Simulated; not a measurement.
# GdH2, a composed functional: a self-consistent calculation at fixed positions

Program: an electronic-structure code (development build), plane waves with its own PAW datasets. The cell is a known structure type with other elements put in, at an estimated volume. It was generated, and needn't be a real material.

## Input

Lengths are in Å, energies in eV and positions fractional. Keys for the starting density, mixing and convergence are left out.

```yaml
crystal:
  lattice:
    - [0.0, 2.687708, 2.687708]
    - [2.687708, 0.0, 2.687708]
    - [2.687708, 2.687708, 0.0]
  atoms:
    - { symbol: Gd, position: [0.0, 0.0, 0.0] }
    - { symbol: H, position: [0.25, 0.25, 0.25] }
    - { symbol: H, position: [0.75, 0.75, 0.75] }
kpoints:
  mp_grid: { grid: [6, 6, 6], shift: [0.0, 0.0, 0.0] }
magnetization:
  spin_polarized: false
scf:
  occupations: { method: fermi_dirac, width: 0.0526 }
  lower_state_search: "off"
hamiltonian:
  pseudopotentials: { kind: paw }
  xc: { exchange: pbe, correlation: lyp }
basis:
  ecutwfc: 420
```

## Result

- Free energy: -9350.7932 eV per cell, -3116.9311 eV per atom (its zero depends on the PAW datasets)
- Energy extrapolated to zero smearing: -9350.7269 eV per cell
- Valence electrons: 20
- k-points at the start of the run: 16
- Spin: not polarised

Electrons near each atom are the smooth valence density's integral over a sphere (radii in Å: Gd 1.40, H 0.66). The spheres may overlap, only waves up to 11 Å⁻¹ are summed, and the values aren't ionic charges.

| Atom | Electrons |
|---|---|
| Gd 1 | 15.83 |
| H 2 | 0.70 |
| H 3 | 0.70 |

Long-wave Fourier components of the smooth valence density, as its integral over the cell times exp(-iG·r), in electrons:

| h k l | d, Å | Re | Im |
|---|---|---|---|
| 0 0 1 | 3.103 | 10.9 | 0.00 |
| 0 1 0 | 3.103 | 10.9 | 0.00 |
| 1 0 0 | 3.103 | 10.9 | 0.00 |
| 1 1 1 | 3.103 | 10.9 | 0.00 |
| 0 1 1 | 2.688 | 8.08 | 0.00 |
| 1 0 1 | 2.688 | 8.08 | 0.00 |
| 1 1 0 | 2.688 | 8.08 | 0.00 |
| 1 2 1 | 1.901 | 7.05 | 0.00 |
| 2 1 1 | 1.901 | 7.05 | 0.00 |
| 0 1 -1 | 1.901 | 7.05 | 0.00 |
| 1 0 -1 | 1.901 | 7.05 | 0.00 |
| 1 1 2 | 1.901 | 7.05 | 0.00 |
| 1 -1 0 | 1.901 | 7.05 | 0.00 |
| 0 1 2 | 1.621 | 4.44 | 0.00 |

A later search on this cell and these settings reached a state 28 meV per atom lower, so the state above isn't the ground state.
